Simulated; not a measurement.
# Sr4Ga16, PBE: a self-consistent calculation at fixed positions

Program: an electronic-structure code (development build), plane waves with its own PAW datasets. The cell is a slab in vacuum. It was generated, and needn't be a real material.

## Input

Lengths are in Å, energies in eV and positions fractional. Keys for the starting density, mixing and convergence are left out.

```yaml
crystal:
  lattice:
    - [5.898926, 0.0, 0.0]
    - [1.716044, 4.102628, 0.0]
    - [0.0, 0.0, 23.526349]
  atoms:
    - { symbol: Sr, position: [0.005497, 0.977494, 0.019756] }
    - { symbol: Sr, position: [0.296612, 0.854042, 0.185892] }
    - { symbol: Sr, position: [0.575713, 0.763295, 0.370901] }
    - { symbol: Sr, position: [0.896515, 0.602193, 0.520618] }
    - { symbol: Ga, position: [0.396908, 0.295169, 0.082141] }
    - { symbol: Ga, position: [0.609858, 0.217525, 0.25378] }
    - { symbol: Ga, position: [0.875816, 0.041388, 0.429016] }
    - { symbol: Ga, position: [0.180217, 0.971402, 0.596824] }
    - { symbol: Ga, position: [0.968758, 0.551594, 0.138984] }
    - { symbol: Ga, position: [0.23029, 0.48923, 0.288664] }
    - { symbol: Ga, position: [0.545938, 0.239032, 0.465046] }
    - { symbol: Ga, position: [0.777583, 0.115386, 0.632717] }
    - { symbol: Ga, position: [0.63914, 0.691092, 0.070676] }
    - { symbol: Ga, position: [0.863819, 0.575305, 0.239774] }
    - { symbol: Ga, position: [0.107221, 0.503922, 0.396812] }
    - { symbol: Ga, position: [0.403995, 0.352053, 0.579004] }
    - { symbol: Ga, position: [0.726311, 0.199829, 0.141301] }
    - { symbol: Ga, position: [0.972974, 0.040248, 0.305304] }
    - { symbol: Ga, position: [0.337139, 0.804354, 0.476768] }
    - { symbol: Ga, position: [0.564731, 0.765839, 0.654619] }
kpoints:
  mp_grid: { grid: [4, 5, 1], shift: [0.5, 0.0, 0.0] }
magnetization:
  spin_polarized: false
scf:
  occupations: { method: fermi_dirac }
  lower_state_search: "off"
hamiltonian:
  pseudopotentials: { kind: paw }
  xc: pbe
basis:
  ecutwfc: 420
```

## Result

- Free energy: -74705.4516 eV per cell, -3735.2726 eV per atom (its zero depends on the PAW datasets)
- Energy extrapolated to zero smearing: -74705.3372 eV per cell
- Valence electrons: 248
- k-points at the start of the run: 10
- Spin: not polarised

Electrons near each atom are the smooth valence density's integral over a sphere (radii in Å: Sr 1.40, Ga 1.40). The spheres may overlap, only waves up to 11 Å⁻¹ are summed, and the values aren't ionic charges.

| Atom | Electrons |
|---|---|
| Sr 1 | 8.00 |
| Sr 2 | 8.16 |
| Sr 3 | 8.16 |
| Sr 4 | 8.17 |
| Ga 5 | 12.19 |
| Ga 6 | 12.38 |
| Ga 7 | 12.66 |
| Ga 8 | 12.20 |
| Ga 9 | 12.30 |
| Ga 10 | 12.43 |
| Ga 11 | 12.66 |
| Ga 12 | 12.18 |
| Ga 13 | 12.18 |
| Ga 14 | 12.25 |
| Ga 15 | 12.08 |
| Ga 16 | 12.11 |
| Ga 17 | 12.28 |
| Ga 18 | 12.19 |
| Ga 19 | 12.12 |
| Ga 20 | 11.96 |

Long-wave Fourier components of the smooth valence density, as its integral over the cell times exp(-iG·r), in electrons:

| h k l | d, Å | Re | Im |
|---|---|---|---|
| 0 0 1 | 23.526 | -55.8 | -82.7 |
| 0 0 2 | 11.763 | 15.1 | -50.5 |
| 0 0 3 | 7.842 | 2.14 | -0.97 |
| 0 0 4 | 5.882 | -21.1 | -8.25 |
| 1 0 0 | 5.442 | -4.07 | 15.8 |
| 1 0 1 | 5.302 | 12.2 | -6.06 |
| 1 0 -1 | 5.302 | -4.05 | 29.9 |
| 1 0 2 | 4.939 | 0.72 | 9.34 |
| 1 0 -2 | 4.939 | -26.2 | -33.3 |
| 0 0 5 | 4.705 | -2.82 | -45.9 |
| 1 0 3 | 4.471 | 15.1 | 7.02 |
| 1 0 -3 | 4.471 | -4.51 | -5.62 |
| 1 1 0 | 4.131 | 13.5 | 25.2 |
| 0 1 0 | 4.103 | 1.16 | -6.06 |

This state isn't known to be the ground state.
